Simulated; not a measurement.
# Rh4Hf2, r2SCAN: a self-consistent calculation at fixed positions

Program: an electronic-structure code (development build), plane waves with its own PAW datasets. The cell is a known structure type with other elements put in, then strained and with its atoms displaced. It was generated, and needn't be a real material.

## Input

Lengths are in Å, energies in eV and positions fractional. Keys for the starting density, mixing and convergence are left out.

```yaml
crystal:
  lattice:
    - [-0.072537, 3.613028, 3.636859]
    - [3.605379, -0.049805, 3.614127]
    - [3.581138, 3.566054, -0.025564]
  atoms:
    - { symbol: Rh, position: [0.606086, 0.633147, 0.618371] }
    - { symbol: Rh, position: [0.10364, 0.654758, 0.61848] }
    - { symbol: Rh, position: [0.643482, 0.630867, 0.101791] }
    - { symbol: Rh, position: [0.643934, 0.091052, 0.64568] }
    - { symbol: Hf, position: [0.981019, 0.003461, 0.000981] }
    - { symbol: Hf, position: [0.248935, 0.258549, 0.238154] }
kpoints:
  mp_grid: { grid: [4, 4, 4], shift: [0.5, 0.5, 0.5] }
magnetization:
  spin_polarized: false
scf:
  occupations: { method: fermi_dirac, width: 0.0184 }
  lower_state_search: "off"
hamiltonian:
  pseudopotentials: { kind: paw }
  xc: r2scan
basis:
  ecutwfc: 500
```

## Result

- Free energy: -57130.0863 eV per cell, -9521.6810 eV per atom (its zero depends on the PAW datasets)
- Energy extrapolated to zero smearing: -57130.0815 eV per cell
- Valence electrons: 120
- k-points at the start of the run: 32
- Spin: not polarised

Electrons near each atom are the smooth valence density's integral over a sphere (radii in Å: Rh 1.40, Hf 1.40). The spheres may overlap, only waves up to 11 Å⁻¹ are summed, and the values aren't ionic charges.

| Atom | Electrons |
|---|---|
| Rh 1 | 16.65 |
| Rh 2 | 16.72 |
| Rh 3 | 16.73 |
| Rh 4 | 16.77 |
| Hf 5 | 23.94 |
| Hf 6 | 23.90 |

Long-wave Fourier components of the smooth valence density, as its integral over the cell times exp(-iG·r), in electrons:

| h k l | d, Å | Re | Im |
|---|---|---|---|
| 1 0 0 | 4.243 | 4.35 | 2.83 |
| 0 1 0 | 4.208 | 5.30 | 2.27 |
| 0 0 1 | 4.170 | 5.24 | -0.18 |
| 1 1 1 | 4.131 | -0.34 | 5.26 |
| 1 1 0 | 3.638 | -1.62 | 2.92 |
| 0 1 1 | 3.628 | -4.27 | -0.93 |
| 1 0 1 | 3.614 | -3.62 | 0.97 |
| 1 -1 0 | 2.595 | 31.8 | 4.07 |
| 1 0 -1 | 2.586 | 31.2 | 3.29 |
| 0 1 -1 | 2.565 | 31.1 | -6.60 |
| 2 1 1 | 2.562 | 30.5 | -2.02 |
| 1 2 1 | 2.552 | 30.6 | -3.69 |
| 1 1 2 | 2.527 | 30.3 | -1.00 |
| 1 -1 -1 | 2.212 | 25.6 | 24.5 |

This state isn't known to be the ground state.
